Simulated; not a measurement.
# ReCu2Cl6, revPBE0: a self-consistent calculation at fixed positions

Program: an electronic-structure code (development build), plane waves with its own PAW datasets. The cell is a known structure type with other elements put in, then strained and with its atoms displaced. It was generated, and needn't be a real material.

## Input

Lengths are in Å, energies in eV and positions fractional. Keys for the starting density, mixing and convergence are left out.

```yaml
crystal:
  lattice:
    - [6.525026, -0.114888, 0.084339]
    - [-3.362009, 5.670806, 0.122922]
    - [-3.224122, 2.090302, 5.620858]
  atoms:
    - { symbol: Re, position: [0.464064, 0.526527, 0.440269] }
    - { symbol: Cu, position: [0.830981, 0.212005, 0.32008] }
    - { symbol: Cu, position: [0.228503, 0.759126, 0.756573] }
    - { symbol: Cl, position: [0.368045, 0.261533, 0.25443] }
    - { symbol: Cl, position: [0.687528, 0.8645, 0.209404] }
    - { symbol: Cl, position: [0.152016, 0.59876, 0.24172] }
    - { symbol: Cl, position: [0.645532, 0.70284, 0.803277] }
    - { symbol: Cl, position: [0.299468, 0.177024, 0.758053] }
    - { symbol: Cl, position: [0.779829, 0.365857, 0.684958] }
kpoints:
  mp_grid: { grid: [2, 2, 2], shift: [0, 0, 0] }
magnetization:
  spin_polarized: false
scf:
  occupations: { method: methfessel_paxton, width: 0.0112 }
hamiltonian:
  pseudopotentials: { kind: paw }
  xc: revpbe0
basis:
  ecutwfc: 420
```

## Result

The hybrid ran on the mesh above. Its free energy and density were then corrected to a 4×4×3 mesh, by adding the change that a revPBE run showed between the two meshes.

- Free energy: -30622.5696 eV per cell, -3402.5077 eV per atom (its zero depends on the PAW datasets)
- Valence electrons: 95
- k-points at the start of the run: 8
- Spin: not polarised

Electrons near each atom are the smooth valence density's integral over a sphere (radii in Å: Re 1.40, Cu 1.40, Cl 1.28). The spheres may overlap, only waves up to 11 Å⁻¹ are summed, and the values aren't ionic charges.

| Atom | Electrons |
|---|---|
| Re 1 | 14.21 |
| Cu 2 | 18.15 |
| Cu 3 | 17.91 |
| Cl 4 | 6.28 |
| Cl 5 | 6.43 |
| Cl 6 | 6.65 |
| Cl 7 | 6.16 |
| Cl 8 | 6.30 |
| Cl 9 | 6.30 |

Long-wave Fourier components of the smooth valence density, as its integral over the cell times exp(-iG·r), in electrons:

| h k l | d, Å | Re | Im |
|---|---|---|---|
| 0 0 1 | 5.599 | -16.5 | -3.18 |
| 1 -1 -1 | 5.431 | -25.0 | 0.23 |
| 1 0 0 | 5.353 | -7.94 | -3.54 |
| 0 1 0 | 5.224 | -10.8 | 0.36 |
| 0 1 1 | 4.793 | -15.3 | 10.7 |
| 1 -1 0 | 4.718 | -12.3 | 11.2 |
| 1 0 -1 | 4.522 | -16.7 | -2.00 |
| 1 0 1 | 3.436 | 24.8 | -6.59 |
| 1 -1 -2 | 3.397 | 34.0 | -0.89 |
| 1 -2 -1 | 3.294 | 27.2 | -0.27 |
| 0 1 -1 | 3.269 | 31.9 | 8.53 |
| 2 -1 -1 | 3.260 | 23.7 | -4.40 |
| 1 1 0 | 3.192 | 28.1 | -1.34 |
| 0 1 2 | 2.959 | -0.20 | -5.51 |

This state isn't known to be the ground state.
